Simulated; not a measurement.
# Li3GdBi2, PBE +U with spin-orbit coupling: a self-consistent calculation at fixed positions

Program: an electronic-structure code (development build), plane waves with its own PAW datasets. The cell is strained, with displaced atoms. It was generated, and needn't be a real material.

## Input

Lengths are in Å, energies in eV and positions fractional. Keys for the starting density, mixing and convergence are left out.

```yaml
crystal:
  lattice:
    - [4.603308, 0.022093, -0.006304]
    - [-2.282521, 4.071644, -0.02489]
    - [-0.010002, -0.051373, 7.482266]
  atoms:
    - { symbol: Li, position: [0.347005, 0.625162, 0.64126] }
    - { symbol: Li, position: [0.77839, 0.453563, 0.358978] }
    - { symbol: Li, position: [0.00925, 0.022418, 0.472493] }
    - { symbol: Gd, position: [0.058084, 0.005274, 0.007376], spin: 7, spin_axis: [0.99999, 0.0048, -0.00137] }
    - { symbol: Bi, position: [0.313087, 0.648921, 0.198944] }
    - { symbol: Bi, position: [0.69083, 0.247523, 0.765638] }
kpoints:
  mp_grid: { grid: [5, 5, 3], shift: [0.0, 0.0, 0.0] }
magnetization:
  noncollinear: true
  spin_orbit: true
scf:
  occupations: { method: fermi_dirac }
hamiltonian:
  pseudopotentials: { kind: paw_fr }
  xc: pbe
  hubbard:
    projectors: all-electron-ortho-atomic
    sites: [{ species: Gd, l: f, u_eff: 2.21 }]
basis:
  ecutwfc: 420
```

## Result

- Free energy: -34836.0110 eV per cell, -5806.0018 eV per atom (its zero depends on the PAW datasets)
- Energy extrapolated to zero smearing: -34835.9963 eV per cell
- Valence electrons: 57
- k-points at the start of the run: 75
- Spin: spinor wavefunctions
- Total spin moment of the cell: about (4.9, 3.5, -3.6) μB

Electrons near each atom are the smooth valence density's integral over a sphere (radii in Å: Li 1.40, Gd 1.40, Bi 1.40). The spheres may overlap, only waves up to 11 Å⁻¹ are summed, and the values aren't ionic charges. The spin moments are the program's own, under a smooth weight round each atom that overlaps its neighbours', so an atom can show some of a neighbour's spin and they needn't add up to the total.

| Atom | Electrons | Spin moment (x, y, z), μB |
|---|---|---|
| Li 1 | 2.66 | -0.01, 0.00, 0.00 |
| Li 2 | 2.76 | 0.00, 0.00, 0.00 |
| Li 3 | 2.49 | 0.00, 0.00, 0.00 |
| Gd 4 | 15.74 | 4.67, 3.32, -3.38 |
| Bi 5 | 13.14 | -0.01, -0.01, 0.01 |
| Bi 6 | 13.06 | -0.01, -0.01, 0.01 |

Eigenvalues of the Hubbard occupation matrices (spin and orbital together):

- Gd 4 4f: 0.00 0.01 0.01 0.01 0.01 0.02 0.04 1.00 1.00 1.00 1.00 1.00 1.00 1.00

Long-wave Fourier components of the smooth valence density, as its integral over the cell times exp(-iG·r), in electrons:

| h k l | d, Å | Re | Im |
|---|---|---|---|
| 0 0 1 | 7.482 | 15.6 | -0.56 |
| 0 1 0 | 4.082 | 5.34 | -1.88 |
| 1 0 0 | 4.026 | 5.45 | -4.25 |
| 1 -1 0 | 3.994 | -2.18 | 1.48 |
| 0 0 2 | 3.741 | -4.29 | -4.41 |
| 0 1 -1 | 3.604 | -4.76 | -4.17 |
| 0 1 1 | 3.563 | 25.2 | 5.77 |
| 1 0 -1 | 3.559 | 22.5 | -4.19 |
| 1 0 1 | 3.532 | -6.18 | -8.16 |
| 1 -1 1 | 3.530 | 15.3 | -6.49 |
| 1 -1 -1 | 3.517 | -0.14 | 2.66 |
| 0 1 -2 | 2.777 | 8.48 | -0.16 |
| 1 0 -2 | 2.753 | 24.1 | -6.95 |
| 0 1 2 | 2.739 | 21.6 | 3.44 |

This state isn't known to be the ground state.
